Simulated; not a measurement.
# BiRb2F6, r2SCAN: a self-consistent calculation at fixed positions

Program: an electronic-structure code (development build), plane waves with its own PAW datasets. The cell is a known structure type with other elements put in, at an estimated volume. It was generated, and needn't be a real material.

## Input

Lengths are in Å, energies in eV and positions fractional. Keys for the starting density, mixing and convergence are left out.

```yaml
crystal:
  lattice:
    - [3.808732, 6.596914, 0.0]
    - [-3.808732, 6.596914, 0.0]
    - [0.0, 0.0, 5.926805]
  atoms:
    - { symbol: Bi, position: [0.0, 0.0, 0.0] }
    - { symbol: Rb, position: [0.6667, 0.6666, 0.703] }
    - { symbol: Rb, position: [0.3333, 0.3334, 0.297] }
    - { symbol: F, position: [0.3126, 0.8437, 0.2324] }
    - { symbol: F, position: [0.8437, 0.3126, 0.2324] }
    - { symbol: F, position: [0.8437, 0.8437, 0.2324] }
    - { symbol: F, position: [0.1563, 0.1563, 0.7676] }
    - { symbol: F, position: [0.1563, 0.6874, 0.7676] }
    - { symbol: F, position: [0.6874, 0.1563, 0.7676] }
kpoints:
  mp_grid: { grid: [3, 3, 3], shift: [0.0, 0.0, 0.5] }
magnetization:
  spin_polarized: false
scf:
  occupations: { method: fermi_dirac }
  lower_state_search: "off"
hamiltonian:
  pseudopotentials: { kind: paw }
  xc: r2scan
basis:
  ecutwfc: 500
```

## Result

- Free energy: -23827.0928 eV per cell, -2647.4548 eV per atom (its zero depends on the PAW datasets)
- Energy extrapolated to zero smearing: -23827.0086 eV per cell
- Valence electrons: 75
- k-points at the start of the run: 10
- Spin: not polarised

Electrons near each atom are the smooth valence density's integral over a sphere (radii in Å: Bi 1.40, Rb 1.40, F 0.96). The spheres may overlap, only waves up to 11 Å⁻¹ are summed, and the values aren't ionic charges.

| Atom | Electrons |
|---|---|
| Bi 1 | 12.20 |
| Rb 2 | 7.41 |
| Rb 3 | 7.41 |
| F 4 | 6.59 |
| F 5 | 6.59 |
| F 6 | 6.59 |
| F 7 | 6.59 |
| F 8 | 6.59 |
| F 9 | 6.59 |

Long-wave Fourier components of the smooth valence density, as its integral over the cell times exp(-iG·r), in electrons:

| h k l | d, Å | Re | Im |
|---|---|---|---|
| 0 1 0 | 6.597 | 15.1 | 0.00 |
| 1 0 0 | 6.597 | 15.1 | 0.00 |
| 1 1 0 | 6.597 | 15.1 | 0.00 |
| 0 0 1 | 5.927 | 12.3 | 0.00 |
| 0 1 1 | 4.409 | 12.6 | 0.00 |
| 0 1 -1 | 4.409 | 13.4 | 0.00 |
| 1 0 1 | 4.409 | 12.6 | 0.00 |
| 1 0 -1 | 4.409 | 13.4 | 0.00 |
| 1 1 1 | 4.409 | 13.4 | 0.00 |
| 1 1 -1 | 4.409 | 12.6 | 0.00 |
| 1 -1 0 | 3.809 | 8.25 | 0.00 |
| 1 2 0 | 3.809 | 8.25 | 0.00 |
| 2 1 0 | 3.809 | 8.25 | 0.00 |
| 0 2 0 | 3.299 | -13.3 | 0.00 |

This state isn't known to be the ground state.
